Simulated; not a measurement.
# Ge4Rb4I12, a composed functional: a self-consistent calculation at fixed positions

Program: an electronic-structure code (development build), plane waves with its own PAW datasets. The cell is disordered. It was generated, and needn't be a real material.

## Input

Lengths are in Å, energies in eV and positions fractional. Keys for the starting density, mixing and convergence are left out.

```yaml
crystal:
  lattice:
    - [8.511002, 1.216916, -0.354183]
    - [-1.373423, 10.780615, 0.129292]
    - [0.270756, -0.705426, 9.412221]
  atoms:
    - { symbol: Ge, position: [0.442978, 0.865151, 0.481113] }
    - { symbol: Ge, position: [0.047935, 0.38476, 0.002004] }
    - { symbol: Ge, position: [0.918221, 0.406242, 0.562504] }
    - { symbol: Ge, position: [0.208595, 0.882365, 0.190516] }
    - { symbol: Rb, position: [0.411378, 0.194492, 0.05116] }
    - { symbol: Rb, position: [0.759957, 0.711871, 0.676367] }
    - { symbol: Rb, position: [0.736778, 0.531723, 0.237932] }
    - { symbol: Rb, position: [0.239185, 0.50848, 0.335112] }
    - { symbol: I, position: [0.923943, 0.108702, 0.009414] }
    - { symbol: I, position: [0.445874, 0.462784, 0.690282] }
    - { symbol: I, position: [0.177464, 0.914984, 0.853973] }
    - { symbol: I, position: [0.172963, 0.250919, 0.714718] }
    - { symbol: I, position: [0.273999, 0.114535, 0.412051] }
    - { symbol: I, position: [0.146017, 0.609832, 0.829558] }
    - { symbol: I, position: [0.635969, 0.917894, 0.204459] }
    - { symbol: I, position: [0.97004, 0.009179, 0.576579] }
    - { symbol: I, position: [0.623361, 0.043982, 0.728249] }
    - { symbol: I, position: [0.819407, 0.192372, 0.336585] }
    - { symbol: I, position: [0.469807, 0.705734, 0.984114] }
    - { symbol: I, position: [0.739832, 0.322819, 0.831851] }
kpoints:
  mp_grid: { grid: [2, 2, 2], shift: [0.0, 0.0, 0.0] }
magnetization:
  spin_polarized: false
scf:
  occupations: { method: fermi_dirac }
  lower_state_search: "off"
hamiltonian:
  pseudopotentials: { kind: paw }
  xc: { exchange: r2scan, correlation: pbe }
basis:
  ecutwfc: 500
```

## Result

- Free energy: -120650.2893 eV per cell, -6032.5145 eV per atom (its zero depends on the PAW datasets)
- Energy extrapolated to zero smearing: -120650.0889 eV per cell
- Valence electrons: 296
- k-points at the start of the run: 8
- Spin: not polarised

Electrons near each atom are the smooth valence density's integral over a sphere (radii in Å: Ge 1.40, Rb 1.40, I 1.40). The spheres may overlap, only waves up to 11 Å⁻¹ are summed, and the values aren't ionic charges.

| Atom | Electrons |
|---|---|
| Ge 1 | 12.25 |
| Ge 2 | 12.35 |
| Ge 3 | 12.33 |
| Ge 4 | 12.23 |
| Rb 5 | 7.45 |
| Rb 6 | 7.47 |
| Rb 7 | 7.45 |
| Rb 8 | 7.45 |
| I 9 | 15.05 |
| I 10 | 15.09 |
| I 11 | 15.01 |
| I 12 | 15.02 |
| I 13 | 15.03 |
| I 14 | 15.06 |
| I 15 | 15.03 |
| I 16 | 15.07 |
| I 17 | 15.04 |
| I 18 | 15.00 |
| I 19 | 15.08 |
| I 20 | 15.00 |

Long-wave Fourier components of the smooth valence density, as the integral over the cell of the density times exp(-iG·r), in electrons:

| h k l | d, Å | Re | Im |
|---|---|---|---|
| 0 1 0 | 10.844 | 32.9 | -28.8 |
| 0 0 1 | 9.420 | 7.37 | 38.8 |
| 1 0 0 | 8.602 | 13.4 | -12.3 |
| 0 1 -1 | 7.354 | -23.0 | 39.3 |
| 0 1 1 | 6.891 | 1.78 | -11.6 |
| 1 1 0 | 6.783 | 19.9 | -37.0 |
| 1 -1 0 | 6.696 | -23.9 | 39.9 |
| 1 0 -1 | 6.424 | -5.60 | -15.1 |
| 1 0 1 | 6.282 | 11.4 | 4.92 |
| 1 1 -1 | 5.664 | 37.1 | -9.05 |
| 1 -1 1 | 5.518 | -11.7 | 19.3 |
| 0 2 0 | 5.422 | 22.6 | 11.0 |
| 1 -1 -1 | 5.399 | -17.8 | 1.57 |
| 1 1 1 | 5.358 | 1.29 | 14.4 |

This state isn't known to be the ground state.
